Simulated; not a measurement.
# Pb2Br2O2H2, r2SCAN: a self-consistent calculation at fixed positions

Program: an electronic-structure code (development build), plane waves with its own PAW datasets. The cell is a known structure type with other elements put in, then strained and with its atoms displaced. It was generated, and needn't be a real material.

## Input

Lengths are in Å, energies in eV and positions fractional. Keys for the starting density, mixing and convergence are left out.

```yaml
crystal:
  lattice:
    - [-0.042263, 4.192762, -0.056865]
    - [5.712894, -2.153694, 0.056091]
    - [-2.276956, 2.210051, -6.779398]
  atoms:
    - { symbol: Pb, position: [0.179336, 0.107816, 0.760845] }
    - { symbol: Pb, position: [0.821847, 0.895736, 0.244251] }
    - { symbol: Br, position: [0.429709, 0.677338, 0.804595] }
    - { symbol: Br, position: [0.548401, 0.320447, 0.193382] }
    - { symbol: O, position: [0.204228, 0.804419, 0.400324] }
    - { symbol: O, position: [0.797407, 0.197106, 0.587101] }
    - { symbol: H, position: [0.092107, 0.614626, 0.405262] }
    - { symbol: H, position: [0.898094, 0.3757, 0.589008] }
kpoints:
  mp_grid: { grid: [5, 4, 3], shift: [0.0, 0.0, 0.5] }
magnetization:
  spin_polarized: false
scf:
  occupations: { method: cold, width: 0.023 }
  lower_state_search: "off"
hamiltonian:
  pseudopotentials: { kind: paw }
  xc: r2scan
basis:
  ecutwfc: 500
```

## Result

- Free energy: -30600.0859 eV per cell, -3825.0107 eV per atom (its zero depends on the PAW datasets)
- Energy extrapolated to zero smearing: -30600.0859 eV per cell
- Valence electrons: 56
- k-points at the start of the run: 31
- Spin: not polarised

Electrons near each atom are the smooth valence density's integral over a sphere (radii in Å: Pb 1.40, Br 1.40, O 0.95, H 0.66). The spheres may overlap, only waves up to 11 Å⁻¹ are summed, and the values aren't ionic charges.

| Atom | Electrons |
|---|---|
| Pb 1 | 11.72 |
| Pb 2 | 11.75 |
| Br 3 | 6.07 |
| Br 4 | 6.08 |
| O 5 | 5.69 |
| O 6 | 5.76 |
| H 7 | 0.78 |
| H 8 | 0.94 |

Long-wave Fourier components of the smooth valence density, as its integral over the cell times exp(-iG·r), in electrons:

| h k l | d, Å | Re | Im |
|---|---|---|---|
| 0 0 1 | 6.738 | -5.62 | -0.41 |
| 0 1 0 | 5.389 | 15.2 | -0.27 |
| 0 1 -1 | 5.079 | -13.5 | 0.36 |
| 1 -1 1 | 3.916 | 5.81 | -0.46 |
| 1 0 0 | 3.834 | 4.19 | -0.53 |
| 0 1 1 | 3.672 | 7.51 | -0.26 |
| 1 0 1 | 3.652 | 7.53 | -0.62 |
| 1 -1 0 | 3.628 | 7.11 | 0.16 |
| 0 1 -2 | 3.387 | 2.40 | -1.15 |
| 0 0 2 | 3.369 | -17.6 | 0.72 |
| 1 -1 2 | 3.186 | -15.9 | 0.14 |
| 1 0 -1 | 3.084 | -15.0 | -0.54 |
| 1 -2 1 | 2.837 | 10.5 | 0.62 |
| 0 2 -1 | 2.836 | -15.2 | -0.05 |

This state isn't known to be the ground state.
